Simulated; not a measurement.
# C2H5, a composed functional: a self-consistent calculation at fixed positions

Program: an electronic-structure code (development build), plane waves with its own PAW datasets. The system is an isolated atom, molecule or cluster in a periodic box.

## Input

Lengths are in Å, energies in eV and positions fractional. Keys for the starting density, mixing and convergence are left out.

```yaml
crystal:
  lattice:
    - [12.328229, 0.0, 0.0]
    - [0.0, 12.059028, 0.0]
    - [0.0, 0.0, 11.430545]
  atoms:
    - { symbol: C, position: [0.471504795, 0.54461754, 0.486837363] }
    - { symbol: C, position: [0.513904727, 0.427568006, 0.482494475], spin: 1.0 }
    - { symbol: H, position: [0.398957549, 0.548923059, 0.429655321] }
    - { symbol: H, position: [0.537086685, 0.607492124, 0.473356405] }
    - { symbol: H, position: [0.441444706, 0.565481106, 0.570344679] }
    - { symbol: H, position: [0.601042451, 0.431938229, 0.469464173] }
    - { symbol: H, position: [0.499954461, 0.392507876, 0.560244671] }
kpoints:
  mp_grid: { grid: [1, 1, 1], shift: [0.0, 0.0, 0.0] }
magnetization:
  spin_polarized: true
scf:
  occupations: { method: fermi_dirac }
hamiltonian:
  pseudopotentials: { kind: paw }
  xc: { exchange: rpw86, correlation: vwn5 }
basis:
  ecutwfc: 420
```

## Result

- Free energy: -602.3877 eV per cell, -86.0554 eV per atom (its zero depends on the PAW datasets)
- Energy extrapolated to zero smearing: -602.3876 eV per cell
- Valence electrons: 13
- k-points at the start of the run: 1
- Spin: collinear
- Total spin moment of the cell: about 1.0 μB

Electrons near each atom are the smooth valence density's integral over a sphere (radii in Å: C 1.06, H 0.66). The spheres may overlap, only waves up to 11 Å⁻¹ are summed, and the values aren't ionic charges. The spin moments are the program's own, from other spheres that don't overlap.

| Atom | Electrons | Spin moment, μB |
|---|---|---|
| C 1 | 4.64 | 0.00 |
| C 2 | 4.36 | 0.14 |
| H 3 | 0.86 | 0.02 |
| H 4 | 0.86 | 0.01 |
| H 5 | 0.94 | 0.01 |
| H 6 | 0.90 | 0.00 |
| H 7 | 1.01 | 0.01 |

Long-wave Fourier components of the smooth valence density, as its integral over the cell times exp(-iG·r), in electrons:

| h k l | d, Å | Re | Im |
|---|---|---|---|
| 1 0 0 | 12.328 | -12.1 | -0.48 |
| 0 1 0 | 12.059 | -11.4 | -0.39 |
| 0 0 1 | 11.431 | -12.2 | -0.78 |
| 1 1 0 | 8.621 | 11.3 | 0.92 |
| 1 -1 0 | 8.621 | 9.83 | 0.11 |
| 1 0 1 | 8.382 | 11.4 | 1.07 |
| 1 0 -1 | 8.382 | 11.4 | -0.26 |
| 0 1 1 | 8.296 | 10.8 | 1.11 |
| 0 1 -1 | 8.296 | 10.6 | -0.34 |
| 1 1 1 | 6.883 | -10.7 | -1.51 |
| 1 1 -1 | 6.883 | -10.6 | -0.14 |
| 1 -1 1 | 6.883 | -9.21 | -0.59 |
| 1 -1 -1 | 6.883 | -9.36 | 0.51 |
| 2 0 0 | 6.164 | 9.72 | 0.83 |

This state isn't known to be the ground state.
